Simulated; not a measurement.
# Co3S2Mo2, PBEsol with spin-orbit coupling: a self-consistent calculation at fixed positions

Program: an electronic-structure code (development build), plane waves with its own PAW datasets. The cell is a known structure type with other elements put in, at an estimated volume. It was generated, and needn't be a real material.

## Input

Lengths are in Å, energies in eV and positions fractional. Keys for the starting density, mixing and convergence are left out.

```yaml
crystal:
  lattice:
    - [2.524598, 4.372728, 0.0]
    - [-2.524598, 4.372728, 0.0]
    - [0.0, -2.915149, 4.124066]
  atoms:
    - { symbol: Co, position: [0.0, 0.0, 0.5], spin: 3, spin_axis: [0.0, -0.57722, 0.81659] }
    - { symbol: Co, position: [0.5, 0.0, 0.5], spin: -3, spin_axis: [0.0, -0.57722, 0.81659] }
    - { symbol: Co, position: [0.0, 0.5, 0.5], spin: 3, spin_axis: [0.0, -0.57722, 0.81659] }
    - { symbol: S, position: [0.283, 0.283, 0.849] }
    - { symbol: S, position: [0.717, 0.717, 0.151] }
    - { symbol: Mo, position: [0.5, 0.5, 0.5], spin: -2, spin_axis: [0.0, -0.57722, 0.81659] }
    - { symbol: Mo, position: [0.0, 0.0, 0.0], spin: 2, spin_axis: [0.0, -0.57722, 0.81659] }
kpoints:
  mp_grid: { grid: [5, 5, 5], shift: [0.0, 0.0, 0.0] }
magnetization:
  noncollinear: true
  spin_orbit: true
scf:
  occupations: { method: fermi_dirac }
hamiltonian:
  pseudopotentials: { kind: paw_fr }
  xc: pbesol
basis:
  ecutwfc: 420
```

## Result

- Free energy: -26845.3326 eV per cell, -3835.0475 eV per atom (its zero depends on the PAW datasets)
- Energy extrapolated to zero smearing: -26845.1928 eV per cell
- Valence electrons: 91
- k-points at the start of the run: 63
- Spin: spinor wavefunctions
- Total spin moment of the cell: about (2.4, -1.7, 0.0) μB

Electrons near each atom are the smooth valence density's integral over a sphere (radii in Å: Co 1.39, S 1.32, Mo 1.40). The spheres may overlap, only waves up to 11 Å⁻¹ are summed, and the values aren't ionic charges. The spin moments are the program's own, under a smooth weight round each atom that overlaps its neighbours', so an atom can show some of a neighbour's spin and they needn't add up to the total.

| Atom | Electrons | Spin moment (x, y, z), μB |
|---|---|---|
| Co 1 | 17.93 | 0.50, -0.36, 0.00 |
| Co 2 | 17.93 | 0.50, -0.36, 0.00 |
| Co 3 | 17.93 | 0.50, -0.36, 0.01 |
| S 4 | 6.00 | 0.04, -0.03, 0.00 |
| S 5 | 6.00 | 0.04, -0.03, 0.00 |
| Mo 6 | 12.65 | 0.13, -0.09, 0.00 |
| Mo 7 | 12.59 | 0.52, -0.38, 0.00 |

Long-wave Fourier components of the smooth valence density, as its integral over the cell times exp(-iG·r), in electrons:

| h k l | d, Å | Re | Im |
|---|---|---|---|
| 0 0 1 | 4.124 | -38.7 | 0.00 |
| 0 1 0 | 4.123 | 12.8 | 0.00 |
| 1 0 0 | 4.123 | 12.8 | 0.00 |
| 1 1 -1 | 4.123 | 12.8 | 0.00 |
| 1 1 0 | 3.571 | -1.66 | 0.00 |
| 0 1 -1 | 3.571 | -1.66 | 0.00 |
| 1 0 -1 | 3.571 | -1.66 | 0.00 |
| 0 1 1 | 2.525 | 3.45 | 0.00 |
| 1 0 1 | 2.525 | 3.45 | 0.00 |
| 1 1 -2 | 2.525 | 3.45 | 0.00 |
| 1 -1 0 | 2.525 | 4.62 | 0.00 |
| 1 2 -1 | 2.525 | 4.62 | 0.00 |
| 2 1 -1 | 2.525 | 4.62 | 0.00 |
| 1 1 1 | 2.154 | 8.10 | 0.00 |

This state isn't known to be the ground state.
